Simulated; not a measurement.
# O8Cu4Ag4, PBE +U: a self-consistent calculation at fixed positions

Program: an electronic-structure code (development build), plane waves with its own PAW datasets. The cell matches entry 1509290 of the Crystallography Open Database, at 1.041 times its volume per atom.

## Input

Lengths are in Å, energies in eV and positions fractional. Keys for the starting density, mixing and convergence are left out.

```yaml
crystal:
  lattice:
    - [5.94515193, 0.0, 0.0]
    - [0.0, 5.68842094, 0.0]
    - [-1.91417128, 0.0, 5.85432815]
  atoms:
    - { symbol: O, position: [0.2969, 0.252, 0.3561] }
    - { symbol: O, position: [0.2969, 0.752, 0.3561] }
    - { symbol: O, position: [0.7031, 0.002, 0.1439] }
    - { symbol: O, position: [0.7031, 0.502, 0.1439] }
    - { symbol: O, position: [0.7031, 0.248, 0.6439] }
    - { symbol: O, position: [0.7031, 0.748, 0.6439] }
    - { symbol: O, position: [0.2969, 0.498, 0.8561] }
    - { symbol: O, position: [0.2969, 0.998, 0.8561] }
    - { symbol: Cu, position: [0.5, 0.0, 0.5] }
    - { symbol: Cu, position: [0.5, 0.5, 0.5] }
    - { symbol: Cu, position: [0.5, 0.25, 0.0] }
    - { symbol: Cu, position: [0.5, 0.75, 0.0] }
    - { symbol: Ag, position: [0.0, 0.0, 0.0] }
    - { symbol: Ag, position: [0.0, 0.5, 0.0] }
    - { symbol: Ag, position: [0.0, 0.25, 0.5] }
    - { symbol: Ag, position: [0.0, 0.75, 0.5] }
kpoints:
  mp_grid: { grid: [3, 3, 3], shift: [0.0, 0.0, 0.0] }
magnetization:
  spin_polarized: true
scf:
  occupations: { method: tetrahedron }
hamiltonian:
  pseudopotentials: { kind: paw }
  xc: pbe
  hubbard:
    projectors: all-electron-ortho-atomic
    sites: [{ species: Cu, l: d, u: 2.52, j: 0.59 }]
basis:
  ecutwfc: 420
```

## Result

- Free energy: -61385.6739 eV per cell, -3836.6046 eV per atom (its zero depends on the PAW datasets)
- Valence electrons: 200
- k-points at the start of the run: 10
- Spin: collinear, with every site's spin moment under 0.01 μB

Electrons near each atom are the smooth valence density's integral over a sphere (radii in Å: O 0.95, Cu 1.40, Ag 1.40). The spheres may overlap, only waves up to 11 Å⁻¹ are summed, and the values aren't ionic charges.

| Atom | Electrons |
|---|---|
| O 1 | 5.56 |
| O 2 | 5.56 |
| O 3 | 5.56 |
| O 4 | 5.56 |
| O 5 | 5.56 |
| O 6 | 5.56 |
| O 7 | 5.56 |
| O 8 | 5.56 |
| Cu 9 | 19.31 |
| Cu 10 | 19.31 |
| Cu 11 | 19.31 |
| Cu 12 | 19.31 |
| Ag 13 | 17.93 |
| Ag 14 | 17.93 |
| Ag 15 | 17.93 |
| Ag 16 | 17.93 |

Long-wave Fourier components of the smooth valence density, as its integral over the cell times exp(-iG·r), in electrons:

| h k l | d, Å | Re | Im |
|---|---|---|---|
| 1 0 0 | 5.651 | -15.5 | 0.00 |
| 1 0 -2 | 3.009 | -37.3 | 0.00 |
| 0 0 2 | 2.927 | 98.3 | 0.00 |
| 2 0 0 | 2.825 | 76.2 | 0.00 |
| 0 2 1 | 2.558 | 10.1 | 0.00 |
| 0 2 -1 | 2.558 | 10.1 | 0.00 |
| 1 2 0 | 2.541 | 0.75 | 0.00 |
| 1 -2 0 | 2.541 | -0.75 | 0.00 |
| 1 2 -1 | 2.459 | 66.8 | 0.00 |
| 1 -2 -1 | 2.459 | 66.8 | 0.00 |
| 2 0 -2 | 2.448 | 117 | 0.00 |
| 1 0 2 | 2.321 | 18.2 | 0.00 |
| 1 2 1 | 2.220 | 103 | 0.00 |
| 1 -2 1 | 2.220 | 103 | 0.00 |

This state isn't known to be the ground state.
